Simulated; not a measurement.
# SnMn3N, a composed functional: a self-consistent calculation at fixed positions

Program: an electronic-structure code (development build), plane waves with its own PAW datasets. The cell matches entry 1009050 of the Crystallography Open Database, at 0.975 times its volume per atom.

## Input

Lengths are in Å, energies in eV and positions fractional. Keys for the starting density, mixing and convergence are left out.

```yaml
crystal:
  lattice:
    - [4.02602283, 0.0, 0.0]
    - [0.0, 4.02602283, 0.0]
    - [0.0, 0.0, 4.02602283]
  atoms:
    - { symbol: Sn, position: [0.0, 0.0, 0.0] }
    - { symbol: Mn, position: [0.0, 0.5, 0.5] }
    - { symbol: Mn, position: [0.5, 0.0, 0.5] }
    - { symbol: Mn, position: [0.5, 0.5, 0.0] }
    - { symbol: "N", position: [0.5, 0.5, 0.5] }
kpoints:
  mp_grid: { grid: [5, 5, 5], shift: [0.5, 0.5, 0.5] }
magnetization:
  spin_polarized: false
scf:
  occupations: { method: gaussian, width: 0.0297 }
  lower_state_search: "off"
hamiltonian:
  pseudopotentials: { kind: paw }
  xc: { exchange: { slater: 0.23, pbe: 0.77 }, correlation: lyp }
basis:
  ecutwfc: 420
```

## Result

- Free energy: -17994.3324 eV per cell, -3598.8665 eV per atom (its zero depends on the PAW datasets)
- Energy extrapolated to zero smearing: -17994.3307 eV per cell
- Valence electrons: 64
- k-points at the start of the run: 10
- Spin: not polarised

Electrons near each atom are the smooth valence density's integral over a sphere (radii in Å: Sn 1.40, Mn 1.40, N 1.02). The spheres may overlap, only waves up to 11 Å⁻¹ are summed, and the values aren't ionic charges.

| Atom | Electrons |
|---|---|
| Sn 1 | 12.40 |
| Mn 2 | 14.80 |
| Mn 3 | 14.80 |
| Mn 4 | 14.80 |
| N 5 | 5.01 |

Long-wave Fourier components of the smooth valence density, as its integral over the cell times exp(-iG·r), in electrons:

| h k l | d, Å | Re | Im |
|---|---|---|---|
| 0 0 1 | 4.026 | -5.95 | 0.00 |
| 0 1 0 | 4.026 | -5.95 | 0.00 |
| 1 0 0 | 4.026 | -5.95 | 0.00 |
| 0 1 1 | 2.847 | 0.83 | 0.00 |
| 0 1 -1 | 2.847 | 0.83 | 0.00 |
| 1 0 1 | 2.847 | 0.83 | 0.00 |
| 1 0 -1 | 2.847 | 0.83 | 0.00 |
| 1 1 0 | 2.847 | 0.83 | 0.00 |
| 1 -1 0 | 2.847 | 0.83 | 0.00 |
| 1 1 1 | 2.324 | 29.6 | 0.00 |
| 1 1 -1 | 2.324 | 29.6 | 0.00 |
| 1 -1 1 | 2.324 | 29.6 | 0.00 |
| 1 -1 -1 | 2.324 | 29.6 | 0.00 |
| 0 0 2 | 2.013 | 30.0 | 0.00 |

This state isn't known to be the ground state.
